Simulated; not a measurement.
# Sr4Se4, PBE: a self-consistent calculation at fixed positions

Program: an electronic-structure code (development build), plane waves with its own PAW datasets. The cell is strained, with displaced atoms. It was generated, and needn't be a real material.

## Input

Lengths are in Å, energies in eV and positions fractional. Keys for the starting density, mixing and convergence are left out.

```yaml
crystal:
  lattice:
    - [-3.107691, 3.177534, 6.266802]
    - [3.196182, -2.991061, 6.217812]
    - [3.19439, 3.126751, 0.068741]
  atoms:
    - { symbol: Sr, position: [0.996002, 0.000755, 0.98441] }
    - { symbol: Sr, position: [0.005385, 0.496399, 0.508044] }
    - { symbol: Sr, position: [0.500279, 0.997885, 0.502478] }
    - { symbol: Sr, position: [0.492911, 0.499439, 0.018245] }
    - { symbol: Se, position: [0.255128, 0.234294, 0.997168] }
    - { symbol: Se, position: [0.251613, 0.753118, 0.494725] }
    - { symbol: Se, position: [0.746965, 0.249173, 0.497426] }
    - { symbol: Se, position: [0.747694, 0.747681, 0.993645] }
kpoints:
  mp_grid: { grid: [3, 3, 4], shift: [0.0, 0.5, 0.5] }
magnetization:
  spin_polarized: false
scf:
  occupations: { method: fermi_dirac }
  lower_state_search: "off"
hamiltonian:
  pseudopotentials: { kind: paw }
  xc: pbe
basis:
  ecutwfc: 420
```

## Result

- Free energy: -36069.6804 eV per cell, -4508.7101 eV per atom (its zero depends on the PAW datasets)
- Energy extrapolated to zero smearing: -36069.6804 eV per cell
- Valence electrons: 104
- k-points at the start of the run: 18
- Spin: not polarised

Electrons near each atom are the smooth valence density's integral over a sphere (radii in Å: Sr 1.40, Se 1.40). The spheres may overlap, only waves up to 11 Å⁻¹ are summed, and the values aren't ionic charges.

| Atom | Electrons |
|---|---|
| Sr 1 | 8.05 |
| Sr 2 | 8.03 |
| Sr 3 | 8.06 |
| Sr 4 | 8.04 |
| Se 5 | 15.12 |
| Se 6 | 15.11 |
| Se 7 | 15.11 |
| Se 8 | 15.10 |

Long-wave Fourier components of the smooth valence density, as the integral over the cell of the density times exp(-iG·r), in electrons:

| h k l | d, Å | Re | Im |
|---|---|---|---|
| 1 0 0 | 7.241 | -1.15 | -0.41 |
| 0 1 0 | 7.162 | 1.65 | -0.07 |
| 1 1 0 | 6.240 | 0.02 | -0.94 |
| 0 0 1 | 4.467 | -0.07 | 0.45 |
| 1 -1 0 | 4.409 | -0.11 | -1.12 |
| 0 1 1 | 3.853 | 0.68 | 1.12 |
| 1 0 1 | 3.802 | -0.71 | 1.51 |
| 1 0 -1 | 3.802 | 0.34 | -1.38 |
| 2 1 0 | 3.779 | -0.89 | 0.05 |
| 1 2 0 | 3.745 | -0.53 | -0.45 |
| 0 1 -1 | 3.731 | 0.79 | -0.97 |
| 1 1 1 | 3.687 | -26.6 | -2.53 |
| 2 0 0 | 3.620 | -26.5 | 0.60 |
| 0 2 0 | 3.581 | -26.2 | -2.01 |

This state isn't known to be the ground state.
